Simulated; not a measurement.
# CO2H2, PBE: a self-consistent calculation at fixed positions

Program: an electronic-structure code (development build), plane waves with its own PAW datasets. The system is an isolated atom, molecule or cluster in a periodic box.

## Input

Lengths are in Å, energies in eV and positions fractional. Keys for the starting density, mixing and convergence are left out.

```yaml
crystal:
  lattice:
    - [14.118415, 0.0, 0.0]
    - [0.0, 13.119014, 0.0]
    - [0.0, 0.0, 13.528054]
  atoms:
    - { symbol: C, position: [0.537899474, 0.484577033, 0.506209451] }
    - { symbol: O, position: [0.475555686, 0.448829471, 0.428108448] }
    - { symbol: O, position: [0.58979291, 0.558543501, 0.492358736] }
    - { symbol: H, position: [0.54240156, 0.441456499, 0.571891552] }
    - { symbol: H, position: [0.41020709, 0.458989204, 0.458072013] }
kpoints:
  mp_grid: { grid: [1, 1, 1], shift: [0.0, 0.0, 0.0] }
magnetization:
  spin_polarized: false
scf:
  occupations: { method: fermi_dirac, width: 0.0182 }
  lower_state_search: "off"
hamiltonian:
  pseudopotentials: { kind: paw }
  xc: pbe
basis:
  ecutwfc: 420
```

## Result

- Free energy: -1415.8987 eV per cell, -283.1797 eV per atom (its zero depends on the PAW datasets)
- Energy extrapolated to zero smearing: -1415.8987 eV per cell
- Valence electrons: 18
- k-points at the start of the run: 1
- Spin: not polarised

Electrons near each atom are the smooth valence density's integral over a sphere (radii in Å: C 1.06, O 0.95, H 0.66). The spheres may overlap, only waves up to 11 Å⁻¹ are summed, and the values aren't ionic charges.

| Atom | Electrons |
|---|---|
| C 1 | 5.11 |
| O 2 | 5.85 |
| O 3 | 5.88 |
| H 4 | 0.91 |
| H 5 | 0.93 |

Long-wave Fourier components of the smooth valence density, as its integral over the cell times exp(-iG·r), in electrons:

| h k l | d, Å | Re | Im |
|---|---|---|---|
| 1 0 0 | 14.118 | -16.4 | 3.08 |
| 0 0 1 | 13.528 | -16.9 | -2.68 |
| 0 1 0 | 13.119 | -16.7 | -0.58 |
| 1 0 1 | 9.768 | 14.8 | -0.53 |
| 1 0 -1 | 9.768 | 15.8 | -5.65 |
| 1 1 0 | 9.611 | 13.8 | -1.99 |
| 1 -1 0 | 9.611 | 16.7 | -3.68 |
| 0 1 1 | 9.418 | 15.1 | 2.83 |
| 0 1 -1 | 9.418 | 16.3 | -2.15 |
| 1 1 1 | 7.835 | -11.8 | 0.11 |
| 1 1 -1 | 7.835 | -14.0 | 4.36 |
| 1 -1 1 | 7.835 | -15.8 | 0.84 |
| 1 -1 -1 | 7.835 | -15.5 | 6.07 |
| 2 0 0 | 7.059 | 12.2 | -4.86 |

This state isn't known to be the ground state.
